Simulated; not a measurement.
# F6AuO2Ga2Mo6, PBE: a self-consistent calculation at fixed positions

Program: an electronic-structure code (development build), plane waves with its own PAW datasets. The cell is a stack of two films. It was generated, and needn't be a real material.

## Input

Lengths are in Å, energies in eV and positions fractional. Keys for the starting density, mixing and convergence are left out.

```yaml
crystal:
  lattice:
    - [5.098214, -0.017525, -0.146075]
    - [-0.04532, 4.850676, -0.050616]
    - [-0.302501, -0.107266, 10.433941]
  atoms:
    - { symbol: F, position: [0.978405, 0.491134, 0.376753] }
    - { symbol: F, position: [0.555338, 0.869792, 0.424679] }
    - { symbol: Au, position: [0.764521, 0.187426, 0.401994] }
    - { symbol: F, position: [0.788439, 0.552282, 0.085343] }
    - { symbol: F, position: [0.909, 0.025998, 0.242199] }
    - { symbol: O, position: [0.287232, 0.732838, 0.201244] }
    - { symbol: O, position: [0.42199, 0.850434, 0.131618] }
    - { symbol: F, position: [0.477384, 0.312155, 0.292532] }
    - { symbol: F, position: [0.228555, 0.256596, 0.038914] }
    - { symbol: Ga, position: [0.688633, 0.079811, 0.669608] }
    - { symbol: Ga, position: [0.197959, 0.587614, 0.906666] }
    - { symbol: Mo, position: [0.937033, 0.077343, 0.911004] }
    - { symbol: Mo, position: [0.196222, 0.828964, 0.667043] }
    - { symbol: Mo, position: [0.439109, 0.102719, 0.901004] }
    - { symbol: Mo, position: [0.196568, 0.348375, 0.671704] }
    - { symbol: Mo, position: [0.684311, 0.590239, 0.549209] }
    - { symbol: Mo, position: [0.675762, 0.596163, 0.79053] }
kpoints:
  mp_grid: { grid: [4, 4, 2], shift: [0.5, 0.0, 0.0] }
magnetization:
  spin_polarized: false
scf:
  occupations: { method: fermi_dirac }
  lower_state_search: "off"
hamiltonian:
  pseudopotentials: { kind: paw }
  xc: pbe
basis:
  ecutwfc: 420
```

## Result

- Free energy: -56417.4865 eV per cell, -3318.6757 eV per atom (its zero depends on the PAW datasets)
- Energy extrapolated to zero smearing: -56417.2772 eV per cell
- Valence electrons: 183
- k-points at the start of the run: 16
- Spin: not polarised

Electrons near each atom are the smooth valence density's integral over a sphere (radii in Å: F 0.96, Au 1.40, O 0.95, Ga 1.40, Mo 1.40). The spheres may overlap, only waves up to 11 Å⁻¹ are summed, and the values aren't ionic charges.

| Atom | Electrons |
|---|---|
| F 1 | 6.71 |
| F 2 | 6.79 |
| Au 3 | 18.61 |
| F 4 | 6.52 |
| F 5 | 6.64 |
| O 6 | 5.95 |
| O 7 | 5.98 |
| F 8 | 6.68 |
| F 9 | 6.75 |
| Ga 10 | 12.39 |
| Ga 11 | 12.25 |
| Mo 12 | 12.66 |
| Mo 13 | 12.83 |
| Mo 14 | 12.86 |
| Mo 15 | 12.83 |
| Mo 16 | 12.76 |
| Mo 17 | 12.63 |

Long-wave Fourier components of the smooth valence density, as its integral over the cell times exp(-iG·r), in electrons:

| h k l | d, Å | Re | Im |
|---|---|---|---|
| 0 0 1 | 10.419 | -4.78 | 25.5 |
| 0 0 2 | 5.210 | -5.35 | 13.5 |
| 1 0 0 | 5.091 | -5.35 | 12.7 |
| 0 1 0 | 4.850 | 3.11 | -10.2 |
| 1 0 -1 | 4.683 | -5.49 | -28.1 |
| 1 0 1 | 4.474 | 15.0 | -28.4 |
| 0 1 -1 | 4.433 | 7.98 | 4.95 |
| 0 1 1 | 4.362 | -3.44 | 0.42 |
| 1 0 -2 | 3.751 | 15.3 | 2.88 |
| 0 1 -2 | 3.588 | -21.4 | -7.47 |
| 1 0 2 | 3.540 | -11.5 | 8.25 |
| 1 -1 0 | 3.536 | -14.2 | 11.5 |
| 0 1 2 | 3.513 | 13.4 | -0.18 |
| 1 1 0 | 3.488 | 4.57 | 1.92 |

This state isn't known to be the ground state.
